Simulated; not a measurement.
# Li2Be2B2O6, PBE: a self-consistent calculation at fixed positions

Program: an electronic-structure code (development build), plane waves with its own PAW datasets. The cell is strained, with displaced atoms. It was generated, and needn't be a real material.

## Input

Lengths are in Å, energies in eV and positions fractional. Keys for the starting density, mixing and convergence are left out.

```yaml
crystal:
  lattice:
    - [4.600854, 0.025409, 0.026782]
    - [2.280564, 4.042416, -0.082069]
    - [1.849953, 1.351003, 5.238522]
  atoms:
    - { symbol: Li, position: [0.711851, 0.152504, 0.188471] }
    - { symbol: Li, position: [0.24529, 0.891799, 0.81793] }
    - { symbol: Be, position: [0.337949, 0.750841, 0.337978] }
    - { symbol: Be, position: [0.639075, 0.277773, 0.652396] }
    - { symbol: B, position: [0.055456, 0.422923, 0.256932] }
    - { symbol: B, position: [0.924904, 0.602922, 0.732698] }
    - { symbol: O, position: [0.109541, 0.698286, 0.207359] }
    - { symbol: O, position: [0.896029, 0.308444, 0.790428] }
    - { symbol: O, position: [0.326159, 0.117605, 0.24623] }
    - { symbol: O, position: [0.679894, 0.901174, 0.741326] }
    - { symbol: O, position: [0.253979, 0.595497, 0.660762] }
    - { symbol: O, position: [0.742141, 0.423684, 0.341562] }
kpoints:
  mp_grid: { grid: [5, 5, 4], shift: [0.0, 0.5, 0.0] }
magnetization:
  spin_polarized: false
scf:
  occupations: { method: fermi_dirac }
  lower_state_search: "off"
hamiltonian:
  pseudopotentials: { kind: paw }
  xc: pbe
basis:
  ecutwfc: 420
```

## Result

- Free energy: -4325.8914 eV per cell, -360.4910 eV per atom (its zero depends on the PAW datasets)
- Energy extrapolated to zero smearing: -4325.8914 eV per cell
- Valence electrons: 52
- k-points at the start of the run: 51
- Spin: not polarised

Electrons near each atom are the smooth valence density's integral over a sphere (radii in Å: Li 1.40, Be 1.31, B 1.15, O 0.95). The spheres may overlap, only waves up to 11 Å⁻¹ are summed, and the values aren't ionic charges.

| Atom | Electrons |
|---|---|
| Li 1 | 4.11 |
| Li 2 | 4.12 |
| Be 3 | 4.27 |
| Be 4 | 4.38 |
| B 5 | 5.71 |
| B 6 | 5.73 |
| O 7 | 5.99 |
| O 8 | 5.97 |
| O 9 | 6.00 |
| O 10 | 6.04 |
| O 11 | 5.99 |
| O 12 | 6.03 |

Long-wave Fourier components of the smooth valence density, as its integral over the cell times exp(-iG·r), in electrons:

| h k l | d, Å | Re | Im |
|---|---|---|---|
| 0 0 1 | 5.258 | -3.02 | -0.01 |
| 0 1 0 | 3.927 | -4.21 | -0.06 |
| 1 0 0 | 3.920 | 4.64 | -0.03 |
| 1 1 1 | 3.791 | -1.72 | 0.29 |
| 1 1 0 | 3.676 | 0.60 | 0.34 |
| 0 1 1 | 3.554 | 0.34 | 0.22 |
| 1 0 1 | 3.482 | -2.55 | 0.15 |
| 1 0 -1 | 2.887 | 5.95 | -1.28 |
| 0 1 -1 | 2.853 | 8.62 | -1.18 |
| 1 1 2 | 2.697 | 16.4 | -0.25 |
| 0 0 2 | 2.629 | -23.6 | -0.73 |
| 1 1 -1 | 2.575 | -1.08 | -0.27 |
| 0 1 2 | 2.455 | 4.15 | -0.07 |
| 1 0 2 | 2.409 | -9.04 | 0.41 |

This state isn't known to be the ground state.
